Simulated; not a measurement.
# Ta2Bi4S8Os2, r2SCAN: a self-consistent calculation at fixed positions

Program: an electronic-structure code (development build), plane waves with its own PAW datasets. The cell is a known structure type with other elements put in, at an estimated volume. It was generated, and needn't be a real material.

## Input

Lengths are in Å, energies in eV and positions fractional. Keys for the starting density, mixing and convergence are left out.

```yaml
crystal:
  lattice:
    - [-5.42157, 0.0, 0.0]
    - [2.710785, 0.0, 11.5511]
    - [2.710785, 6.543073, 0.0]
  atoms:
    - { symbol: Ta, position: [0.625, 0.25, 0.25] }
    - { symbol: Ta, position: [0.375, 0.75, 0.75] }
    - { symbol: Bi, position: [0.4472, 0.8944, 0.25] }
    - { symbol: Bi, position: [0.8028, 0.6056, 0.25] }
    - { symbol: Bi, position: [0.5528, 0.1056, 0.75] }
    - { symbol: Bi, position: [0.1972, 0.3944, 0.75] }
    - { symbol: S, position: [0.53889, 0.35872, 0.44486] }
    - { symbol: S, position: [0.81983, 0.35872, 0.05514] }
    - { symbol: S, position: [0.23531, 0.14128, 0.05514] }
    - { symbol: S, position: [0.90597, 0.14128, 0.44486] }
    - { symbol: S, position: [0.46111, 0.64128, 0.55514] }
    - { symbol: S, position: [0.18017, 0.64128, 0.94486] }
    - { symbol: S, position: [0.76469, 0.85872, 0.94486] }
    - { symbol: S, position: [0.09403, 0.85872, 0.55514] }
    - { symbol: Os, position: [0.125, 0.25, 0.25] }
    - { symbol: Os, position: [0.875, 0.75, 0.75] }
kpoints:
  mp_grid: { grid: [4, 2, 3], shift: [0.5, 0.0, 0.0] }
magnetization:
  spin_polarized: false
scf:
  occupations: { method: fermi_dirac }
  lower_state_search: "off"
hamiltonian:
  pseudopotentials: { kind: paw }
  xc: r2scan
basis:
  ecutwfc: 500
```

## Result

- Free energy: -99573.1856 eV per cell, -6223.3241 eV per atom (its zero depends on the PAW datasets)
- Energy extrapolated to zero smearing: -99573.0031 eV per cell
- Valence electrons: 166
- k-points at the start of the run: 12
- Spin: not polarised

Electrons near each atom are the smooth valence density's integral over a sphere (radii in Å: Ta 1.40, Bi 1.40, S 1.32, Os 1.40). The spheres may overlap, only waves up to 11 Å⁻¹ are summed, and the values aren't ionic charges.

| Atom | Electrons |
|---|---|
| Ta 1 | 12.08 |
| Ta 2 | 12.08 |
| Bi 3 | 12.55 |
| Bi 4 | 12.55 |
| Bi 5 | 12.55 |
| Bi 6 | 12.55 |
| S 7 | 5.59 |
| S 8 | 5.59 |
| S 9 | 5.59 |
| S 10 | 5.59 |
| S 11 | 5.59 |
| S 12 | 5.59 |
| S 13 | 5.59 |
| S 14 | 5.59 |
| Os 15 | 15.26 |
| Os 16 | 15.26 |

Long-wave Fourier components of the smooth valence density, as its integral over the cell times exp(-iG·r), in electrons:

| h k l | d, Å | Re | Im |
|---|---|---|---|
| 0 2 0 | 5.776 | -44.1 | 0.00 |
| 0 1 1 | 5.693 | -28.2 | 0.00 |
| 0 1 -1 | 5.693 | 28.2 | 0.00 |
| 1 0 0 | 4.895 | -6.55 | 0.00 |
| 1 0 -1 | 4.895 | -6.56 | 0.00 |
| 1 -1 0 | 4.895 | -6.55 | 0.00 |
| 1 -1 -1 | 4.895 | 6.55 | 0.00 |
| 1 1 0 | 4.199 | -21.0 | 0.00 |
| 1 1 -1 | 4.199 | 21.0 | 0.00 |
| 1 -2 0 | 4.199 | -21.0 | 0.00 |
| 1 -2 -1 | 4.199 | -21.0 | 0.00 |
| 1 2 0 | 3.396 | 5.14 | 0.00 |
| 1 2 -1 | 3.396 | 5.15 | 0.00 |
| 1 -3 0 | 3.396 | 5.14 | 0.00 |

This state isn't known to be the ground state.
